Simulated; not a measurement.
# Er2Mn4, PBE: a self-consistent calculation at fixed positions

Program: an electronic-structure code (development build), plane waves with its own PAW datasets. The cell is a crystal's, with a point defect. It was generated, and needn't be a real material.

## Input

Lengths are in Å, energies in eV and positions fractional. Keys for the starting density, mixing and convergence are left out.

```yaml
crystal:
  lattice:
    - [0.059039, 3.814455, 3.734356]
    - [3.817932, 0.081469, 3.711927]
    - [3.854535, 3.828628, 0.044866]
  atoms:
    - { symbol: Er, position: [0.005732, 0.007383, 0.982476] }
    - { symbol: Mn, position: [0.251464, 0.255025, 0.240058] }
    - { symbol: Mn, position: [0.636675, 0.625729, 0.62746] }
    - { symbol: Er, position: [0.136509, 0.628101, 0.639766] }
    - { symbol: Mn, position: [0.640271, 0.6273, 0.119722] }
    - { symbol: Mn, position: [0.614106, 0.119954, 0.622718] }
kpoints:
  mp_grid: { grid: [4, 4, 4], shift: [0.5, 0.0, 0.0] }
magnetization:
  spin_polarized: false
scf:
  occupations: { method: fermi_dirac }
  lower_state_search: "off"
hamiltonian:
  pseudopotentials: { kind: paw }
  xc: pbe
basis:
  ecutwfc: 420
```

## Result

- Free energy: -39762.7552 eV per cell, -6627.1259 eV per atom (its zero depends on the PAW datasets)
- Energy extrapolated to zero smearing: -39762.1585 eV per cell
- Valence electrons: 104
- k-points at the start of the run: 32
- Spin: not polarised

Electrons near each atom are the smooth valence density's integral over a sphere (radii in Å: Er 1.40, Mn 1.40). The spheres may overlap, only waves up to 11 Å⁻¹ are summed, and the values aren't ionic charges.

| Atom | Electrons |
|---|---|
| Er 1 | 20.08 |
| Mn 2 | 14.06 |
| Mn 3 | 14.45 |
| Er 4 | 20.47 |
| Mn 5 | 14.47 |
| Mn 6 | 14.49 |

Long-wave Fourier components of the smooth valence density, as its integral over the cell times exp(-iG·r), in electrons:

| h k l | d, Å | Re | Im |
|---|---|---|---|
| 1 1 1 | 4.415 | -4.86 | -7.00 |
| 0 0 1 | 4.344 | -1.48 | 12.2 |
| 1 0 0 | 4.325 | 3.57 | 0.81 |
| 0 1 0 | 4.290 | -3.39 | 8.67 |
| 0 1 1 | 3.806 | 1.89 | -4.05 |
| 1 0 1 | 3.780 | 8.16 | 5.25 |
| 1 1 0 | 3.700 | 2.80 | 3.86 |
| 1 1 2 | 2.716 | 26.4 | 1.71 |
| 2 1 1 | 2.668 | 19.5 | 5.10 |
| 1 2 1 | 2.660 | 26.5 | -4.38 |
| 1 -1 0 | 2.649 | 19.1 | -0.69 |
| 1 0 -1 | 2.646 | 19.0 | -1.67 |
| 0 1 -1 | 2.621 | 26.2 | -1.60 |
| 1 2 2 | 2.311 | 24.6 | -15.0 |

This state isn't known to be the ground state.
